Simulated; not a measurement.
# Hg2Si2Er2, a composed functional: a self-consistent calculation at fixed positions

Program: an electronic-structure code (development build), plane waves with its own PAW datasets. The cell is a known structure type with other elements put in, then strained and with its atoms displaced. It was generated, and needn't be a real material.

## Input

Lengths are in Å, energies in eV and positions fractional. Keys for the starting density, mixing and convergence are left out.

```yaml
crystal:
  lattice:
    - [4.378533, -3.6e-05, 0.002805]
    - [-2.189298, 3.784057, -0.001523]
    - [0.005141, -0.000254, 8.02711]
  atoms:
    - { symbol: Hg, position: [0.331254, 0.680662, 0.253631] }
    - { symbol: Hg, position: [0.634522, 0.316721, 0.748704] }
    - { symbol: Si, position: [0.358423, 0.673015, 0.751131] }
    - { symbol: Si, position: [0.676635, 0.332656, 0.250935] }
    - { symbol: Er, position: [0.011334, 0.013006, 0.003608] }
    - { symbol: Er, position: [0.011731, 0.993798, 0.501499] }
kpoints:
  mp_grid: { grid: [5, 5, 3], shift: [0.0, 0.5, 0.0] }
magnetization:
  spin_polarized: false
scf:
  occupations: { method: cold, width: 0.1138 }
  lower_state_search: "off"
hamiltonian:
  pseudopotentials: { kind: paw }
  xc:
    exchange: { pbe: { weight: 1.0, kappa: 1.082, mu: 0.2506 } }
    correlation: pbesol
basis:
  ecutwfc: 420
```

## Result

- Free energy: -53361.6141 eV per cell, -8893.6024 eV per atom (its zero depends on the PAW datasets)
- Energy extrapolated to zero smearing: -53361.6365 eV per cell
- Valence electrons: 92
- k-points at the start of the run: 38
- Spin: not polarised

Electrons near each atom are the smooth valence density's integral over a sphere (radii in Å: Hg 1.40, Si 1.40, Er 1.40). The spheres may overlap, only waves up to 11 Å⁻¹ are summed, and the values aren't ionic charges.

| Atom | Electrons |
|---|---|
| Hg 1 | 18.89 |
| Hg 2 | 18.90 |
| Si 3 | 3.49 |
| Si 4 | 3.46 |
| Er 5 | 19.98 |
| Er 6 | 19.99 |

Long-wave Fourier components of the smooth valence density, as its integral over the cell times exp(-iG·r), in electrons:

| h k l | d, Å | Re | Im |
|---|---|---|---|
| 0 0 1 | 8.027 | -0.58 | -0.27 |
| 0 0 2 | 4.014 | -0.22 | -0.60 |
| 1 -1 0 | 3.790 | 16.5 | -2.98 |
| 1 0 0 | 3.790 | 14.1 | -4.01 |
| 0 1 0 | 3.784 | 19.0 | -0.78 |
| 1 -1 1 | 3.429 | 21.4 | 4.22 |
| 1 0 1 | 3.429 | -19.6 | -2.70 |
| 1 0 -1 | 3.426 | 20.0 | 3.13 |
| 1 -1 -1 | 3.426 | -20.7 | -0.60 |
| 0 1 -1 | 3.423 | -22.2 | -2.12 |
| 0 1 1 | 3.423 | 22.5 | -2.03 |
| 1 -1 2 | 2.757 | 39.1 | -1.43 |
| 1 0 2 | 2.757 | 42.2 | -1.68 |
| 1 0 -2 | 2.754 | 41.0 | 0.37 |

This state isn't known to be the ground state.
